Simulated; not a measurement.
# O8Ni2Mn4, PBE +U: a self-consistent calculation at fixed positions

Program: an electronic-structure code (development build), plane waves with its own PAW datasets. The cell is strained, with displaced atoms. It was generated, and needn't be a real material.

## Input

Lengths are in Å, energies in eV and positions fractional. Keys for the starting density, mixing and convergence are left out.

```yaml
crystal:
  lattice:
    - [-0.02317, 4.210106, 4.246151]
    - [4.271282, -0.033572, 4.256553]
    - [4.244283, 4.193511, -0.006574]
  atoms:
    - { symbol: O, position: [0.388335, 0.414063, 0.372206] }
    - { symbol: O, position: [0.422132, 0.872895, 0.865839] }
    - { symbol: O, position: [0.390174, 0.398357, 0.848044] }
    - { symbol: O, position: [0.888323, 0.395799, 0.848942] }
    - { symbol: O, position: [0.846954, 0.382902, 0.403347] }
    - { symbol: O, position: [0.837409, 0.849567, 0.88962] }
    - { symbol: O, position: [0.388024, 0.874201, 0.370026] }
    - { symbol: O, position: [0.869243, 0.868347, 0.400531] }
    - { symbol: Ni, position: [0.974785, 0.026207, 0.980129] }
    - { symbol: Ni, position: [0.239146, 0.25886, 0.234332] }
    - { symbol: Mn, position: [0.639613, 0.604048, 0.598857] }
    - { symbol: Mn, position: [0.144959, 0.586469, 0.628082] }
    - { symbol: Mn, position: [0.611325, 0.634923, 0.116453] }
    - { symbol: Mn, position: [0.608361, 0.117235, 0.629099] }
kpoints:
  mp_grid: { grid: [4, 4, 4], shift: [0.0, 0.0, 0.0] }
magnetization:
  spin_polarized: true
scf:
  occupations: { method: fermi_dirac }
hamiltonian:
  pseudopotentials: { kind: paw }
  xc: pbe
  hubbard:
    projectors: all-electron-ortho-atomic
    sites:
      - { species: Mn, l: d, u_eff: 6.04 }
      - { species: Ni, l: d, u_eff: 5.09 }
total_charge: -1
basis:
  ecutwfc: 420
```

## Result

- Free energy: -31788.0400 eV per cell, -2270.5743 eV per atom (its zero depends on the PAW datasets)
- Energy extrapolated to zero smearing: -31787.9667 eV per cell
- Valence electrons: 145
- k-points at the start of the run: 36
- Spin: collinear
- Total spin moment of the cell: about 13.0 μB

Electrons near each atom are the smooth valence density's integral over a sphere (radii in Å: O 0.95, Ni 1.38, Mn 1.40). The spheres may overlap, only waves up to 11 Å⁻¹ are summed, and the values aren't ionic charges. The spin moments are the program's own, from other spheres that don't overlap.

| Atom | Electrons | Spin moment, μB |
|---|---|---|
| O 1 | 5.83 | -0.09 |
| O 2 | 5.78 | -0.14 |
| O 3 | 5.79 | -0.09 |
| O 4 | 5.80 | -0.06 |
| O 5 | 5.80 | -0.12 |
| O 6 | 5.75 | -0.13 |
| O 7 | 5.72 | -0.08 |
| O 8 | 5.68 | -0.19 |
| Ni 9 | 17.66 | -1.53 |
| Ni 10 | 17.80 | -1.56 |
| Mn 11 | 15.13 | 3.43 |
| Mn 12 | 15.05 | 3.66 |
| Mn 13 | 15.21 | 3.44 |
| Mn 14 | 14.93 | 3.63 |

Long-wave Fourier components of the smooth valence density, as its integral over the cell times exp(-iG·r), in electrons:

| h k l | d, Å | Re | Im |
|---|---|---|---|
| 0 1 0 | 4.932 | -7.99 | 0.08 |
| 1 0 0 | 4.916 | -6.64 | 6.11 |
| 0 0 1 | 4.890 | -3.42 | 5.65 |
| 1 1 1 | 4.880 | -6.25 | -4.17 |
| 0 1 1 | 4.269 | 7.53 | -0.86 |
| 1 1 0 | 4.255 | -4.29 | -0.89 |
| 1 0 1 | 4.218 | -0.59 | 1.73 |
| 1 -1 0 | 3.018 | 26.6 | 10.1 |
| 1 2 1 | 3.015 | 28.0 | -2.73 |
| 1 0 -1 | 3.012 | 26.9 | -0.78 |
| 0 1 -1 | 3.002 | 26.1 | -0.85 |
| 2 1 1 | 2.990 | 27.3 | 8.14 |
| 1 1 2 | 2.983 | 27.1 | 2.46 |
| 0 2 1 | 2.581 | 14.9 | 26.4 |

This state isn't known to be the ground state.
